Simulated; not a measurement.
# O4Zr2, r2SCAN: a self-consistent calculation at fixed positions

Program: an electronic-structure code (development build), plane waves with its own PAW datasets. The cell is strained, with displaced atoms. It was generated, and needn't be a real material.

## Input

Lengths are in Å, energies in eV and positions fractional. Keys for the starting density, mixing and convergence are left out.

```yaml
crystal:
  lattice:
    - [3.59188792, 0.00676597, -0.03595839]
    - [0.00676597, 3.63281602, -0.07394893]
    - [-0.05187893, -0.10668974, 5.21744494]
  atoms:
    - { symbol: O, position: [0.00386591, 0.49571225, 0.05049234] }
    - { symbol: O, position: [0.99727453, 0.49762435, 0.54338369] }
    - { symbol: O, position: [0.50235032, 0.00458559, 0.45521998] }
    - { symbol: O, position: [0.50336065, 0.00370061, 0.95414698] }
    - { symbol: Zr, position: [0.99910528, 0.00108243, 0.00125102] }
    - { symbol: Zr, position: [0.50164214, 0.49382722, 0.49791898] }
kpoints:
  mp_grid: { grid: [5, 5, 4], shift: [0.0, 0.0, 0.5] }
magnetization:
  spin_polarized: false
scf:
  occupations: { method: fermi_dirac }
  lower_state_search: "off"
hamiltonian:
  pseudopotentials: { kind: paw }
  xc: r2scan
basis:
  ecutwfc: 500
```

## Result

- Free energy: -10666.8475 eV per cell, -1777.8079 eV per atom (its zero depends on the PAW datasets)
- Energy extrapolated to zero smearing: -10666.8475 eV per cell
- Valence electrons: 48
- k-points at the start of the run: 50
- Spin: not polarised

Electrons near each atom are the smooth valence density's integral over a sphere (radii in Å: O 0.95, Zr 1.40). The spheres may overlap, only waves up to 11 Å⁻¹ are summed, and the values aren't ionic charges.

| Atom | Electrons |
|---|---|
| O 1 | 6.02 |
| O 2 | 6.05 |
| O 3 | 6.03 |
| O 4 | 6.05 |
| Zr 5 | 11.81 |
| Zr 6 | 11.86 |

Long-wave Fourier components of the smooth valence density, as its integral over the cell times exp(-iG·r), in electrons:

| h k l | d, Å | Re | Im |
|---|---|---|---|
| 0 0 1 | 5.213 | -0.09 | -0.40 |
| 0 1 0 | 3.631 | 0.00 | -0.79 |
| 1 0 0 | 3.591 | 0.00 | 0.25 |
| 0 1 -1 | 3.038 | 12.1 | -0.09 |
| 1 0 -1 | 2.985 | 11.8 | 0.01 |
| 1 0 1 | 2.930 | 11.4 | -0.37 |
| 0 1 1 | 2.924 | 11.5 | 0.41 |
| 0 0 2 | 2.607 | 24.4 | -0.08 |
| 1 1 0 | 2.557 | -6.78 | 0.35 |
| 1 -1 0 | 2.549 | -6.78 | -0.04 |
| 1 1 -1 | 2.336 | 0.03 | -0.06 |
| 1 -1 1 | 2.303 | 0.11 | 0.53 |
| 1 -1 -1 | 2.277 | 0.02 | 0.45 |
| 1 1 1 | 2.258 | 0.08 | 0.02 |

This state isn't known to be the ground state.
